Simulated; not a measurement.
# Ta2B4W4, r2SCAN: a self-consistent calculation at fixed positions

Program: an electronic-structure code (development build), plane waves with its own PAW datasets. The cell is a known structure type with other elements put in, at an estimated volume. It was generated, and needn't be a real material.

## Input

Lengths are in Å, energies in eV and positions fractional. Keys for the starting density, mixing and convergence are left out.

```yaml
crystal:
  lattice:
    - [5.870799, 0.0, 0.0]
    - [0.0, 5.870799, 0.0]
    - [0.0, 0.0, 3.206313]
  atoms:
    - { symbol: Ta, position: [0.0, 0.0, 0.0] }
    - { symbol: Ta, position: [0.5, 0.5, 0.0] }
    - { symbol: B, position: [0.39, 0.89, 0.0] }
    - { symbol: B, position: [0.11, 0.39, 0.0] }
    - { symbol: B, position: [0.61, 0.11, 0.0] }
    - { symbol: B, position: [0.89, 0.61, 0.0] }
    - { symbol: W, position: [0.18, 0.68, 0.5] }
    - { symbol: W, position: [0.32, 0.18, 0.5] }
    - { symbol: W, position: [0.82, 0.32, 0.5] }
    - { symbol: W, position: [0.68, 0.82, 0.5] }
kpoints:
  mp_grid: { grid: [3, 3, 6], shift: [0.5, 0.5, 0.5] }
magnetization:
  spin_polarized: false
scf:
  occupations: { method: methfessel_paxton, width: 0.2614 }
  lower_state_search: "off"
hamiltonian:
  pseudopotentials: { kind: paw }
  xc: r2scan
basis:
  ecutwfc: 500
```

## Result

- Free energy: -62107.2249 eV per cell, -6210.7225 eV per atom (its zero depends on the PAW datasets)
- Energy extrapolated to zero smearing: -62107.2284 eV per cell
- Valence electrons: 94
- k-points at the start of the run: 9
- Spin: not polarised

Electrons near each atom are the smooth valence density's integral over a sphere (radii in Å: Ta 1.40, B 1.15, W 1.40). The spheres may overlap, only waves up to 11 Å⁻¹ are summed, and the values aren't ionic charges.

| Atom | Electrons |
|---|---|
| Ta 1 | 12.02 |
| Ta 2 | 12.02 |
| B 3 | 3.32 |
| B 4 | 3.32 |
| B 5 | 3.32 |
| B 6 | 3.32 |
| W 7 | 12.92 |
| W 8 | 12.92 |
| W 9 | 12.92 |
| W 10 | 12.92 |

Long-wave Fourier components of the smooth valence density, as its integral over the cell times exp(-iG·r), in electrons:

| h k l | d, Å | Re | Im |
|---|---|---|---|
| 1 1 0 | 4.151 | 6.19 | 0.00 |
| 1 -1 0 | 4.151 | 6.19 | 0.00 |
| 0 0 1 | 3.206 | -11.3 | 0.00 |
| 0 2 0 | 2.935 | -4.31 | 0.00 |
| 2 0 0 | 2.935 | -4.31 | 0.00 |
| 1 2 0 | 2.626 | -14.5 | 0.00 |
| 1 -2 0 | 2.626 | 14.5 | 0.00 |
| 2 1 0 | 2.626 | 14.5 | 0.00 |
| 2 -1 0 | 2.626 | -14.5 | 0.00 |
| 1 1 1 | 2.538 | 12.4 | 0.00 |
| 1 1 -1 | 2.538 | 12.4 | 0.00 |
| 1 -1 1 | 2.538 | 12.4 | 0.00 |
| 1 -1 -1 | 2.538 | 12.4 | 0.00 |
| 0 2 1 | 2.165 | 20.1 | 0.00 |

This state isn't known to be the ground state.
